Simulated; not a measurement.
# Ru4Th2, PBEsol: a self-consistent calculation at fixed positions

Program: an electronic-structure code (development build), plane waves with its own PAW datasets. The cell is strained, with displaced atoms. It was generated, and needn't be a real material.

## Input

Lengths are in Å, energies in eV and positions fractional. Keys for the starting density, mixing and convergence are left out.

```yaml
crystal:
  lattice:
    - [0.076267, 3.697835, 3.893823]
    - [3.892619, -0.006905, 3.976995]
    - [3.817089, 3.705477, 0.068626]
  atoms:
    - { symbol: Ru, position: [0.624124, 0.626293, 0.625508] }
    - { symbol: Ru, position: [0.116965, 0.63488, 0.621094] }
    - { symbol: Ru, position: [0.619885, 0.611034, 0.136733] }
    - { symbol: Ru, position: [0.623334, 0.11782, 0.62654] }
    - { symbol: Th, position: [0.010643, 0.993414, 0.99524] }
    - { symbol: Th, position: [0.249293, 0.244593, 0.253377] }
kpoints:
  mp_grid: { grid: [4, 4, 4], shift: [0.0, 0.0, 0.5] }
magnetization:
  spin_polarized: false
scf:
  occupations: { method: fermi_dirac }
  lower_state_search: "off"
hamiltonian:
  pseudopotentials: { kind: paw }
  xc: pbesol
basis:
  ecutwfc: 420
```

## Result

- Free energy: -49379.9500 eV per cell, -8229.9917 eV per atom (its zero depends on the PAW datasets)
- Energy extrapolated to zero smearing: -49379.8402 eV per cell
- Valence electrons: 88
- k-points at the start of the run: 32
- Spin: not polarised

Electrons near each atom are the smooth valence density's integral over a sphere (radii in Å: Ru 1.40, Th 1.40). The spheres may overlap, only waves up to 11 Å⁻¹ are summed, and the values aren't ionic charges.

| Atom | Electrons |
|---|---|
| Ru 1 | 15.31 |
| Ru 2 | 15.32 |
| Ru 3 | 15.32 |
| Ru 4 | 15.32 |
| Th 5 | 8.75 |
| Th 6 | 8.74 |

Long-wave Fourier components of the smooth valence density, as its integral over the cell times exp(-iG·r), in electrons:

| h k l | d, Å | Re | Im |
|---|---|---|---|
| 0 1 0 | 4.455 | -10.3 | 11.3 |
| 1 1 1 | 4.444 | -9.94 | -11.8 |
| 0 0 1 | 4.343 | -11.7 | 10.3 |
| 1 0 0 | 4.331 | -10.8 | 10.4 |
| 1 1 0 | 3.899 | 0.86 | -0.33 |
| 0 1 1 | 3.814 | -1.16 | 0.35 |
| 1 0 1 | 3.705 | -0.34 | -0.17 |
| 1 2 1 | 2.782 | 6.29 | 0.38 |
| 0 1 -1 | 2.691 | 5.91 | -2.48 |
| 2 1 1 | 2.681 | 5.73 | 0.49 |
| 1 0 -1 | 2.675 | 5.76 | -1.10 |
| 1 1 2 | 2.658 | 5.60 | 1.04 |
| 1 -1 0 | 2.657 | 5.64 | -1.43 |
| 1 2 0 | 2.363 | 10.3 | 14.4 |

This state isn't known to be the ground state.
